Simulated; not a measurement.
# Co2B2Tb, PBE with spin-orbit coupling: a self-consistent calculation at fixed positions

Program: an electronic-structure code (development build), plane waves with its own PAW datasets. The cell is a known structure type with other elements put in, at an estimated volume. It was generated, and needn't be a real material.

## Input

Lengths are in Å, energies in eV and positions fractional. Keys for the starting density, mixing and convergence are left out.

```yaml
crystal:
  lattice:
    - [0.0, 3.503378, 0.0]
    - [3.503378, 0.0, 0.0]
    - [1.751689, 1.751689, -4.666176]
  atoms:
    - { symbol: Co, position: [0.75, 0.25, 0.5], spin: 3, spin_axis: [0.0, 1.0, 0.0] }
    - { symbol: Co, position: [0.25, 0.75, 0.5], spin: 3, spin_axis: [0.0, 1.0, 0.0] }
    - { symbol: B, position: [0.375, 0.375, 0.25] }
    - { symbol: B, position: [0.625, 0.625, 0.75] }
    - { symbol: Tb, position: [0.0, 0.0, 0.0], spin: 6, spin_axis: [0.0, 1.0, 0.0] }
kpoints:
  mp_grid: { grid: [6, 6, 4], shift: [0.0, 0.0, 0.0] }
magnetization:
  noncollinear: true
  spin_orbit: true
scf:
  occupations: { method: fermi_dirac, width: 0.0514 }
hamiltonian:
  pseudopotentials: { kind: paw_fr }
  xc: pbe
basis:
  ecutwfc: 420
```

## Result

- Free energy: -20521.9044 eV per cell, -4104.3809 eV per atom (its zero depends on the PAW datasets)
- Energy extrapolated to zero smearing: -20521.8706 eV per cell
- Valence electrons: 59
- k-points at the start of the run: 76
- Spin: spinor wavefunctions
- Total spin moment of the cell: about (0.0, 0.1, 6.0) μB

Electrons near each atom are the smooth valence density's integral over a sphere (radii in Å: Co 1.39, B 1.15, Tb 1.40). The spheres may overlap, only waves up to 11 Å⁻¹ are summed, and the values aren't ionic charges. The spin moments are the program's own, under a smooth weight round each atom that overlaps its neighbours', so an atom can show some of a neighbour's spin and they needn't add up to the total.

| Atom | Electrons | Spin moment (x, y, z), μB |
|---|---|---|
| Co 1 | 17.33 | 0.00, 0.00, 0.04 |
| Co 2 | 17.33 | 0.00, 0.00, 0.04 |
| B 3 | 2.89 | 0.00, 0.00, 0.01 |
| B 4 | 2.89 | 0.00, 0.00, 0.01 |
| Tb 5 | 16.83 | 0.00, 0.06, 5.73 |

Long-wave Fourier components of the smooth valence density, as its integral over the cell times exp(-iG·r), in electrons:

| h k l | d, Å | Re | Im |
|---|---|---|---|
| 0 0 1 | 4.666 | -14.8 | 0.00 |
| 0 1 0 | 3.280 | 10.1 | 0.00 |
| 0 1 1 | 3.280 | 10.1 | 0.00 |
| 1 0 0 | 3.280 | 10.1 | 0.00 |
| 1 0 1 | 3.280 | 10.1 | 0.00 |
| 1 1 1 | 2.477 | -10.9 | 0.00 |
| 1 -1 0 | 2.477 | -10.9 | 0.00 |
| 0 0 2 | 2.333 | 28.9 | 0.00 |
| 0 1 2 | 2.326 | 10.2 | 0.00 |
| 0 1 -1 | 2.326 | 10.2 | 0.00 |
| 1 0 2 | 2.326 | 10.2 | 0.00 |
| 1 0 -1 | 2.326 | 10.2 | 0.00 |
| 1 1 0 | 2.188 | 29.0 | 0.00 |
| 1 1 2 | 2.188 | 29.0 | 0.00 |

This state isn't known to be the ground state. An open f shell has many self-consistent states, and a run often ends in a higher one.
